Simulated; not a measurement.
# Tm2Cs2S6Zn2, PBE: a self-consistent calculation at fixed positions

Program: an electronic-structure code (development build), plane waves with its own PAW datasets. The cell is a known structure type with other elements put in, then strained and with its atoms displaced. It was generated, and needn't be a real material.

## Input

Lengths are in Å, energies in eV and positions fractional. Keys for the starting density, mixing and convergence are left out.

```yaml
crystal:
  lattice:
    - [3.946479, 0.12962, 0.062277]
    - [1.723333, -7.489437, -0.009921]
    - [-0.164159, -0.056137, -10.358457]
  atoms:
    - { symbol: Tm, position: [0.9869, 0.022011, 0.990965] }
    - { symbol: Tm, position: [0.955032, 0.01357, 0.516916] }
    - { symbol: Cs, position: [0.7225, 0.549821, 0.765236] }
    - { symbol: Cs, position: [0.249071, 0.493958, 0.246392] }
    - { symbol: S, position: [0.347605, 0.252116, 0.91651] }
    - { symbol: S, position: [0.590536, 0.766817, 0.453969] }
    - { symbol: S, position: [0.606164, 0.75989, 0.053136] }
    - { symbol: S, position: [0.372345, 0.252596, 0.55995] }
    - { symbol: S, position: [0.035722, 0.885808, 0.742974] }
    - { symbol: S, position: [0.962631, 0.100057, 0.24394] }
    - { symbol: Zn, position: [0.518725, 0.072081, 0.744789] }
    - { symbol: Zn, position: [0.541657, 0.911367, 0.251746] }
kpoints:
  mp_grid: { grid: [5, 3, 2], shift: [0.0, 0.0, 0.5] }
magnetization:
  spin_polarized: false
scf:
  occupations: { method: fermi_dirac }
  lower_state_search: "off"
hamiltonian:
  pseudopotentials: { kind: paw }
  xc: pbe
basis:
  ecutwfc: 420
```

## Result

- Free energy: -49230.2294 eV per cell, -4102.5191 eV per atom (its zero depends on the PAW datasets)
- Energy extrapolated to zero smearing: -49229.7863 eV per cell
- Valence electrons: 124
- k-points at the start of the run: 15
- Spin: not polarised

Electrons near each atom are the smooth valence density's integral over a sphere (radii in Å: Tm 1.40, Cs 1.40, S 1.32, Zn 1.40). The spheres may overlap, only waves up to 11 Å⁻¹ are summed, and the values aren't ionic charges.

| Atom | Electrons |
|---|---|
| Tm 1 | 20.84 |
| Tm 2 | 20.91 |
| Cs 3 | 6.73 |
| Cs 4 | 6.72 |
| S 5 | 5.39 |
| S 6 | 5.31 |
| S 7 | 5.30 |
| S 8 | 5.32 |
| S 9 | 5.50 |
| S 10 | 5.38 |
| Zn 11 | 11.55 |
| Zn 12 | 11.37 |

Long-wave Fourier components of the smooth valence density, as its integral over the cell times exp(-iG·r), in electrons:

| h k l | d, Å | Re | Im |
|---|---|---|---|
| 0 0 1 | 10.354 | 0.05 | 4.99 |
| 0 1 0 | 7.542 | 56.4 | -1.40 |
| 0 1 1 | 6.123 | 8.28 | 2.78 |
| 0 1 -1 | 6.069 | -11.1 | -4.32 |
| 0 0 2 | 5.177 | 10.3 | -1.78 |
| 0 1 2 | 4.287 | 23.4 | -8.31 |
| 0 1 -2 | 4.250 | 22.5 | -1.58 |
| 1 0 0 | 3.873 | 12.0 | 8.56 |
| 0 2 0 | 3.771 | 39.1 | -7.43 |
| 1 1 0 | 3.751 | 13.5 | 4.32 |
| 1 0 -1 | 3.668 | 4.10 | -4.64 |
| 1 0 1 | 3.589 | -0.53 | -1.35 |
| 1 1 -1 | 3.558 | 6.73 | -7.58 |
| 0 2 1 | 3.554 | 12.2 | -0.32 |

This state isn't known to be the ground state.
